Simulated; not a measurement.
# AgSbLi2, r2SCAN: a self-consistent calculation at fixed positions

Program: an electronic-structure code (development build), plane waves with its own PAW datasets. The cell is strained, with displaced atoms. It was generated, and needn't be a real material.

## Input

Lengths are in Å, energies in eV and positions fractional. Keys for the starting density, mixing and convergence are left out.

```yaml
crystal:
  lattice:
    - [0.011054, 3.263153, 3.289207]
    - [3.327733, -0.015044, 3.315305]
    - [3.36398, 3.325498, -0.051291]
  atoms:
    - { symbol: Ag, position: [0.701293, 0.736406, 0.79898] }
    - { symbol: Sb, position: [0.983437, 0.98065, 0.965416] }
    - { symbol: Li, position: [0.26447, 0.250182, 0.241504] }
    - { symbol: Li, position: [0.503801, 0.475793, 0.478506] }
kpoints:
  mp_grid: { grid: [5, 5, 5], shift: [0.5, 0.0, 0.0] }
magnetization:
  spin_polarized: false
scf:
  occupations: { method: fermi_dirac }
  lower_state_search: "off"
hamiltonian:
  pseudopotentials: { kind: paw }
  xc: r2scan
basis:
  ecutwfc: 500
```

## Result

- Free energy: -14515.1634 eV per cell, -3628.7909 eV per atom (its zero depends on the PAW datasets)
- Energy extrapolated to zero smearing: -14515.1631 eV per cell
- Valence electrons: 40
- k-points at the start of the run: 63
- Spin: not polarised

Electrons near each atom are the smooth valence density's integral over a sphere (radii in Å: Ag 1.40, Sb 1.40, Li 1.40). The spheres may overlap, only waves up to 11 Å⁻¹ are summed, and the values aren't ionic charges.

| Atom | Electrons |
|---|---|
| Ag 1 | 18.15 |
| Sb 2 | 13.24 |
| Li 3 | 2.68 |
| Li 4 | 2.56 |

Long-wave Fourier components of the smooth valence density, as the integral over the cell of the density times exp(-iG·r), in electrons:

| h k l | d, Å | Re | Im |
|---|---|---|---|
| 0 0 1 | 3.895 | 13.0 | 14.0 |
| 0 1 0 | 3.839 | 7.30 | 13.5 |
| 1 1 1 | 3.816 | 8.93 | -8.46 |
| 1 0 0 | 3.799 | 3.90 | 13.0 |
| 0 1 1 | 3.340 | -4.19 | 6.69 |
| 1 1 0 | 3.327 | -3.12 | -2.58 |
| 1 0 1 | 3.301 | -4.40 | 3.36 |
| 0 1 -1 | 2.371 | 19.6 | 3.21 |
| 1 0 -1 | 2.366 | 18.5 | 4.63 |
| 1 1 2 | 2.365 | 18.6 | 2.62 |
| 1 2 1 | 2.349 | 19.0 | 5.99 |
| 1 -1 0 | 2.331 | 19.9 | 1.67 |
| 2 1 1 | 2.317 | 18.3 | 7.53 |
| 0 1 2 | 2.027 | -0.85 | -3.34 |

This state isn't known to be the ground state.
